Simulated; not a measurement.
# Sb4Ni4O12, PBE +U: a self-consistent calculation at fixed positions

Program: an electronic-structure code (development build), plane waves with its own PAW datasets. The cell is a known structure type with other elements put in, at an estimated volume. It was generated, and needn't be a real material.

## Input

Lengths are in Å, energies in eV and positions fractional. Keys for the starting density, mixing and convergence are left out.

```yaml
crystal:
  lattice:
    - [0.0, 9.47791864, 0.0]
    - [-2.73604129, 1.57965378, 4.52676871]
    - [2.73604129, 1.57965378, 4.52676871]
  atoms:
    - { symbol: Sb, position: [0.0, 0.0, 0.0] }
    - { symbol: Sb, position: [0.5, 0.5, 0.5] }
    - { symbol: Sb, position: [0.25, 0.25, 0.25] }
    - { symbol: Sb, position: [0.75, 0.75, 0.75] }
    - { symbol: Ni, position: [0.3894, 0.8318, 0.8318] }
    - { symbol: Ni, position: [0.8894, 0.3318, 0.3318] }
    - { symbol: Ni, position: [0.1394, 0.5818, 0.5818] }
    - { symbol: Ni, position: [0.6394, 0.0818, 0.0818] }
    - { symbol: O, position: [0.02885, 0.49445, 0.36845] }
    - { symbol: O, position: [0.52885, 0.99445, 0.86845] }
    - { symbol: O, position: [0.23835, 0.15895, 0.70395] }
    - { symbol: O, position: [0.73835, 0.65895, 0.20395] }
    - { symbol: O, position: [0.30135, 0.64095, 0.22195] }
    - { symbol: O, position: [0.80135, 0.14095, 0.72195] }
    - { symbol: O, position: [0.05135, 0.97195, 0.39095] }
    - { symbol: O, position: [0.55135, 0.47195, 0.89095] }
    - { symbol: O, position: [0.27885, 0.61845, 0.74445] }
    - { symbol: O, position: [0.77885, 0.11845, 0.24445] }
    - { symbol: O, position: [0.48835, 0.95395, 0.40895] }
    - { symbol: O, position: [0.98835, 0.45395, 0.90895] }
kpoints:
  mp_grid: { grid: [2, 4, 4], shift: [0.5, 0.0, 0.0] }
magnetization:
  spin_polarized: true
scf:
  occupations: { method: fermi_dirac }
hamiltonian:
  pseudopotentials: { kind: paw }
  xc: pbe
  hubbard:
    projectors: all-electron-ortho-atomic
    sites: [{ species: Ni, l: d, u: 5.41, j: 0.63 }]
basis:
  ecutwfc: 420
```

## Result

- Free energy: -56087.2378 eV per cell, -2804.3619 eV per atom (its zero depends on the PAW datasets)
- Energy extrapolated to zero smearing: -56087.0727 eV per cell
- Valence electrons: 204
- k-points at the start of the run: 16 (the crystal's symmetry wasn't imposed)
- Spin: collinear

Electrons near each atom are the smooth valence density's integral over a sphere (radii in Å: Sb 1.40, Ni 1.38, O 0.95). The spheres may overlap, only waves up to 11 Å⁻¹ are summed, and the values aren't ionic charges. The spin moments are the program's own, from other spheres that don't overlap.

| Atom | Electrons | Spin moment, μB |
|---|---|---|
| Sb 1 | 12.80 | 0.02 |
| Sb 2 | 12.80 | 0.02 |
| Sb 3 | 12.80 | 0.02 |
| Sb 4 | 12.80 | 0.02 |
| Ni 5 | 18.25 | -1.38 |
| Ni 6 | 18.25 | -1.38 |
| Ni 7 | 18.25 | -1.38 |
| Ni 8 | 18.25 | -1.38 |
| O 9 | 5.63 | 0.10 |
| O 10 | 5.63 | 0.10 |
| O 11 | 5.63 | 0.10 |
| O 12 | 5.63 | 0.10 |
| O 13 | 5.63 | 0.10 |
| O 14 | 5.63 | 0.10 |
| O 15 | 5.63 | 0.10 |
| O 16 | 5.63 | 0.10 |
| O 17 | 5.63 | 0.10 |
| O 18 | 5.63 | 0.10 |
| O 19 | 5.63 | 0.10 |
| O 20 | 5.63 | 0.10 |

Long-wave Fourier components of the smooth valence density, as its integral over the cell times exp(-iG·r), in electrons:

| h k l | d, Å | Re | Im |
|---|---|---|---|
| 1 0 -1 | 3.886 | -26.6 | 32.6 |
| 1 -1 0 | 3.886 | -26.6 | 32.6 |
| 2 1 1 | 3.886 | -26.6 | -32.6 |
| 1 1 2 | 2.760 | 63.2 | 22.3 |
| 1 2 1 | 2.760 | 63.2 | 22.3 |
| 2 -1 -1 | 2.760 | 63.2 | -22.3 |
| 0 1 -1 | 2.736 | 64.9 | 0.00 |
| 3 0 1 | 2.736 | 64.9 | 0.00 |
| 3 1 0 | 2.736 | 64.9 | 0.00 |
| 0 0 2 | 2.342 | -16.4 | 14.0 |
| 0 2 0 | 2.342 | 16.4 | -14.0 |
| 3 1 2 | 2.342 | 16.4 | -14.0 |
| 3 2 1 | 2.342 | -16.4 | 14.0 |
| 3 0 -1 | 2.342 | 16.4 | 14.0 |

This state isn't known to be the ground state.
